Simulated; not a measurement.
# PrPd3, PBE +U: a self-consistent calculation at fixed positions

Program: an electronic-structure code (development build), plane waves with its own PAW datasets. The cell matches entry 1537925 of the Crystallography Open Database, at 0.980 times its volume per atom.

## Input

Lengths are in Å, energies in eV and positions fractional. Keys for the starting density, mixing and convergence are left out.

```yaml
crystal:
  lattice:
    - [4.10754898, 0.0, 0.0]
    - [0.0, 4.10754898, 0.0]
    - [0.0, 0.0, 4.10754898]
  atoms:
    - { symbol: Pr, position: [0.0, 0.0, 0.0], spin: 2.0 }
    - { symbol: Pd, position: [0.0, 0.5, 0.5], spin: -1.0 }
    - { symbol: Pd, position: [0.5, 0.0, 0.5], spin: 1.0 }
    - { symbol: Pd, position: [0.5, 0.5, 0.0], spin: -1.0 }
kpoints:
  mp_grid: { grid: [5, 5, 5], shift: [0.5, 0.5, 0.5] }
magnetization:
  spin_polarized: true
scf:
  occupations: { method: fermi_dirac }
hamiltonian:
  pseudopotentials: { kind: paw }
  xc: pbe
  hubbard:
    projectors: all-electron-ortho-atomic
    sites: [{ species: Pr, l: f, u_eff: 3.16 }]
basis:
  ecutwfc: 420
```

## Result

- Free energy: -27855.5134 eV per cell, -6963.8783 eV per atom (its zero depends on the PAW datasets)
- Energy extrapolated to zero smearing: -27855.4944 eV per cell
- Valence electrons: 67
- k-points at the start of the run: 63 (the crystal's symmetry wasn't imposed)
- Spin: collinear
- Total spin moment of the cell: about 2.0 μB

Electrons near each atom are the smooth valence density's integral over a sphere (radii in Å: Pr 1.40, Pd 1.40). The spheres may overlap, only waves up to 11 Å⁻¹ are summed, and the values aren't ionic charges. The spin moments are the program's own, from other spheres that don't overlap.

| Atom | Electrons | Spin moment, μB |
|---|---|---|
| Pr 1 | 10.65 | 1.96 |
| Pd 2 | 17.38 | -0.02 |
| Pd 3 | 17.38 | -0.01 |
| Pd 4 | 17.38 | -0.02 |

Eigenvalues of the Hubbard occupation matrices (spin up; spin down):

- Pr 1 4f: 0.01 0.02 0.02 0.02 0.03 0.99 0.99; 0.01 0.01 0.01 0.02 0.02 0.02 0.02

Long-wave Fourier components of the smooth valence density, as its integral over the cell times exp(-iG·r), in electrons:

| h k l | d, Å | Re | Im |
|---|---|---|---|
| 0 0 1 | 4.107 | -6.16 | 0.00 |
| 0 1 0 | 4.107 | -6.15 | 0.00 |
| 1 0 0 | 4.107 | -6.16 | 0.00 |
| 0 1 1 | 2.905 | -6.00 | 0.00 |
| 0 1 -1 | 2.905 | -6.00 | 0.00 |
| 1 0 1 | 2.905 | -6.01 | 0.00 |
| 1 0 -1 | 2.905 | -6.01 | 0.00 |
| 1 1 0 | 2.905 | -6.00 | 0.00 |
| 1 -1 0 | 2.905 | -6.00 | 0.00 |
| 1 1 1 | 2.372 | 31.5 | 0.00 |
| 1 1 -1 | 2.372 | 31.5 | 0.00 |
| 1 -1 1 | 2.372 | 31.5 | 0.00 |
| 1 -1 -1 | 2.372 | 31.5 | 0.00 |
| 0 0 2 | 2.054 | 25.7 | 0.00 |

This state isn't known to be the ground state. An open f shell has many self-consistent states, and a run often ends in a higher one.
